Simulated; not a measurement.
# Cu2F6K2, PBE +U: a self-consistent calculation at fixed positions

Program: an electronic-structure code (development build), plane waves with its own PAW datasets. The cell is a known structure type with other elements put in, at an estimated volume. It was generated, and needn't be a real material.

## Input

Lengths are in Å, energies in eV and positions fractional. Keys for the starting density, mixing and convergence are left out.

```yaml
crystal:
  lattice:
    - [4.07688096, 0.0, 0.0]
    - [0.0, 4.07688096, 0.0]
    - [0.0, 0.0, 8.15376192]
  atoms:
    - { symbol: Cu, position: [0.0, 0.0, 0.0], spin: 1.0 }
    - { symbol: Cu, position: [0.0, 0.0, 0.5], spin: 1.0 }
    - { symbol: F, position: [0.5, 0.0, 0.0] }
    - { symbol: F, position: [0.5, 0.0, 0.5] }
    - { symbol: F, position: [0.0, 0.5, 0.0] }
    - { symbol: F, position: [0.0, 0.5, 0.5] }
    - { symbol: F, position: [0.0, 0.0, 0.25] }
    - { symbol: F, position: [0.0, 0.0, 0.75] }
    - { symbol: K, position: [0.5, 0.5, 0.25] }
    - { symbol: K, position: [0.5, 0.5, 0.75] }
kpoints:
  mp_grid: { grid: [5, 5, 3], shift: [0.5, 0.5, 0.5] }
magnetization:
  spin_polarized: true
scf:
  occupations: { method: fermi_dirac }
  lower_state_search: full
hamiltonian:
  pseudopotentials: { kind: paw }
  xc: pbe
  hubbard:
    projectors: all-electron-ortho-atomic
    sites: [{ species: Cu, l: d, u_eff: 5.3 }]
basis:
  ecutwfc: 420
```

## Result

- Free energy: -21178.2372 eV per cell, -2117.8237 eV per atom (its zero depends on the PAW datasets)
- Energy extrapolated to zero smearing: -21178.2356 eV per cell
- Valence electrons: 98
- k-points at the start of the run: 38 (the crystal's symmetry wasn't imposed)
- Spin: collinear
- Total spin moment of the cell: about 0.0 μB

Electrons near each atom are the smooth valence density's integral over a sphere (radii in Å: Cu 1.40, F 0.96, K 1.40). The spheres may overlap, only waves up to 11 Å⁻¹ are summed, and the values aren't ionic charges. The spin moments are the program's own, from other spheres that don't overlap.

| Atom | Electrons | Spin moment, μB |
|---|---|---|
| Cu 1 | 18.52 | -0.81 |
| Cu 2 | 18.52 | 0.81 |
| F 3 | 6.72 | -0.02 |
| F 4 | 6.72 | 0.02 |
| F 5 | 6.72 | -0.02 |
| F 6 | 6.72 | 0.02 |
| F 7 | 6.70 | 0.00 |
| F 8 | 6.70 | 0.00 |
| K 9 | 7.86 | 0.00 |
| K 10 | 7.86 | 0.00 |

Long-wave Fourier components of the smooth valence density, as the integral over the cell of the density times exp(-iG·r), in electrons:

| h k l | d, Å | Re | Im |
|---|---|---|---|
| 0 0 2 | 4.077 | 31.8 | 0.00 |
| 0 1 0 | 4.077 | 31.6 | 0.00 |
| 1 0 0 | 4.077 | 31.6 | 0.00 |
| 0 1 2 | 2.883 | 27.2 | 0.00 |
| 0 1 -2 | 2.883 | 27.2 | 0.00 |
| 1 0 2 | 2.883 | 27.2 | 0.00 |
| 1 0 -2 | 2.883 | 27.2 | 0.00 |
| 1 1 0 | 2.883 | 27.0 | 0.00 |
| 1 -1 0 | 2.883 | 27.0 | 0.00 |
| 1 1 2 | 2.354 | -10.3 | 0.00 |
| 1 1 -2 | 2.354 | -10.3 | 0.00 |
| 1 -1 2 | 2.354 | -10.3 | 0.00 |
| 1 -1 -2 | 2.354 | -10.3 | 0.00 |
| 0 0 4 | 2.038 | 53.8 | 0.00 |

This state isn't known to be the ground state.
